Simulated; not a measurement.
# Cu2Sc2O4, r2SCAN +U: a self-consistent calculation at fixed positions

Program: an electronic-structure code (development build), plane waves with its own PAW datasets. The cell matches entry 4000163 of the Crystallography Open Database, at 1.023 times its volume per atom.

## Input

Lengths are in Å, energies in eV and positions fractional. Keys for the starting density, mixing and convergence are left out.

```yaml
crystal:
  lattice:
    - [3.2434764, 0.0, 0.0]
    - [-1.6217382, 2.80893379, 0.0]
    - [0.0, 0.0, 11.49106987]
  atoms:
    - { symbol: Cu, position: [0.3333, 0.6667, 0.25] }
    - { symbol: Cu, position: [0.6666, 0.3333, 0.75] }
    - { symbol: Sc, position: [0.0, 0.0, 0.0] }
    - { symbol: Sc, position: [0.0, 0.0, 0.5] }
    - { symbol: O, position: [0.3333, 0.6667, 0.08955] }
    - { symbol: O, position: [0.6666, 0.3333, 0.58955] }
    - { symbol: O, position: [0.3333, 0.6667, 0.41045] }
    - { symbol: O, position: [0.6667, 0.3334, 0.91045] }
kpoints:
  mp_grid: { grid: [6, 6, 2], shift: [0.0, 0.0, 0.0] }
magnetization:
  spin_polarized: false
scf:
  occupations: { method: fermi_dirac }
hamiltonian:
  pseudopotentials: { kind: paw }
  xc: r2scan
  hubbard:
    projectors: all-electron-ortho-atomic
    sites:
      - { species: Cu, l: d, u_eff: 5.58 }
      - { species: O, l: p, u_eff: 1.14 }
basis:
  ecutwfc: 500
```

## Result

- Free energy: -19825.1982 eV per cell, -2478.1498 eV per atom (its zero depends on the PAW datasets)
- Energy extrapolated to zero smearing: -19825.1982 eV per cell
- Valence electrons: 84
- k-points at the start of the run: 40
- Spin: not polarised

Electrons near each atom are the smooth valence density's integral over a sphere (radii in Å: Cu 1.40, Sc 1.40, O 0.95). The spheres may overlap, only waves up to 11 Å⁻¹ are summed, and the values aren't ionic charges.

| Atom | Electrons |
|---|---|
| Cu 1 | 18.96 |
| Cu 2 | 18.96 |
| Sc 3 | 9.81 |
| Sc 4 | 9.81 |
| O 5 | 5.81 |
| O 6 | 5.81 |
| O 7 | 5.81 |
| O 8 | 5.81 |

Eigenvalues of the Hubbard occupation matrices (for one spin):

- Cu 1 3d: 0.89 1.00 1.00 1.00 1.00
- Cu 2 3d: 0.89 1.00 1.00 1.00 1.00
- O 5 2p: 0.83 0.87 0.87
- O 6 2p: 0.83 0.87 0.87
- O 7 2p: 0.83 0.87 0.87
- O 8 2p: 0.83 0.87 0.87

Long-wave Fourier components of the smooth valence density, as its integral over the cell times exp(-iG·r), in electrons:

| h k l | d, Å | Re | Im |
|---|---|---|---|
| 0 0 2 | 5.745 | -7.17 | 0.00 |
| 0 0 4 | 2.873 | 29.7 | 0.00 |
| 0 1 0 | 2.809 | -11.1 | 0.00 |
| 1 0 0 | 2.809 | -11.1 | -0.01 |
| 1 -1 0 | 2.809 | -11.1 | -0.01 |
| 0 1 1 | 2.729 | 32.0 | 0.00 |
| 0 1 -1 | 2.729 | -32.0 | 0.00 |
| 1 0 1 | 2.729 | -32.0 | -0.01 |
| 1 0 -1 | 2.729 | 32.0 | 0.01 |
| 1 -1 1 | 2.729 | 32.0 | 0.01 |
| 1 -1 -1 | 2.729 | -32.0 | -0.01 |
| 0 1 2 | 2.523 | 20.6 | 0.00 |
| 0 1 -2 | 2.523 | 20.6 | 0.00 |
| 1 0 2 | 2.523 | 20.6 | 0.01 |

This state isn't known to be the ground state.
